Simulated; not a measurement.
# Ho2Sn6, PBE +U: a self-consistent calculation at fixed positions

Program: an electronic-structure code (development build), plane waves with its own PAW datasets. The cell matches entry 4343632 of the Crystallography Open Database, at 1.008 times its volume per atom.

## Input

Lengths are in Å, energies in eV and positions fractional. Keys for the starting density, mixing and convergence are left out.

```yaml
crystal:
  lattice:
    - [9.33034679, 0.0, 0.0]
    - [0.0, 4.66517339, 0.0]
    - [0.0, 0.0, 4.66517339]
  atoms:
    - { symbol: Ho, position: [0.0, 0.0, 0.0], spin: 4.0 }
    - { symbol: Ho, position: [0.5, 0.0, 0.0], spin: -4.0 }
    - { symbol: Sn, position: [0.0, 0.5, 0.5] }
    - { symbol: Sn, position: [0.5, 0.5, 0.5] }
    - { symbol: Sn, position: [0.25, 0.0, 0.5] }
    - { symbol: Sn, position: [0.75, 0.0, 0.5] }
    - { symbol: Sn, position: [0.25, 0.5, 0.0] }
    - { symbol: Sn, position: [0.75, 0.5, 0.0] }
kpoints:
  mp_grid: { grid: [2, 4, 4], shift: [0.0, 0.5, 0.5] }
magnetization:
  spin_polarized: true
scf:
  occupations: { method: fermi_dirac }
hamiltonian:
  pseudopotentials: { kind: paw }
  xc: pbe
  hubbard:
    projectors: all-electron-ortho-atomic
    sites: [{ species: Ho, l: f, u_eff: 5.89 }]
basis:
  ecutwfc: 420
```

## Result

- Free energy: -58785.9858 eV per cell, -7348.2482 eV per atom (its zero depends on the PAW datasets)
- Energy extrapolated to zero smearing: -58785.9277 eV per cell
- Valence electrons: 126
- k-points at the start of the run: 16 (the crystal's symmetry wasn't imposed)
- Spin: collinear
- Total spin moment of the cell: about -1.0 μB

Electrons near each atom are the smooth valence density's integral over a sphere (radii in Å: Ho 1.40, Sn 1.40). The spheres may overlap, only waves up to 11 Å⁻¹ are summed, and the values aren't ionic charges. The spin moments are the program's own, from other spheres that don't overlap.

| Atom | Electrons | Spin moment, μB |
|---|---|---|
| Ho 1 | 19.05 | 3.10 |
| Ho 2 | 18.76 | -4.04 |
| Sn 3 | 12.23 | 0.00 |
| Sn 4 | 12.24 | 0.01 |
| Sn 5 | 12.23 | 0.00 |
| Sn 6 | 12.23 | 0.00 |
| Sn 7 | 12.23 | 0.00 |
| Sn 8 | 12.23 | 0.00 |

Long-wave Fourier components of the smooth valence density, as its integral over the cell times exp(-iG·r), in electrons:

| h k l | d, Å | Re | Im |
|---|---|---|---|
| 1 0 0 | 9.330 | 0.07 | 0.00 |
| 2 0 0 | 4.665 | 12.3 | 0.00 |
| 0 0 1 | 4.665 | 12.2 | 0.00 |
| 0 1 0 | 4.665 | 12.3 | 0.00 |
| 1 0 1 | 4.173 | 0.23 | 0.00 |
| 1 0 -1 | 4.173 | 0.23 | 0.00 |
| 1 1 0 | 4.173 | 0.23 | 0.00 |
| 1 -1 0 | 4.173 | 0.23 | 0.00 |
| 2 0 1 | 3.299 | 11.0 | 0.00 |
| 2 0 -1 | 3.299 | 11.0 | 0.00 |
| 2 1 0 | 3.299 | 11.0 | 0.00 |
| 2 -1 0 | 3.299 | 11.0 | 0.00 |
| 0 1 1 | 3.299 | 11.0 | 0.00 |
| 0 1 -1 | 3.299 | 11.0 | 0.00 |

A later search on this cell and these settings reached a state 15 meV per atom lower, so the state above isn't the ground state. An open f shell has many self-consistent states, and a run often ends in a higher one.
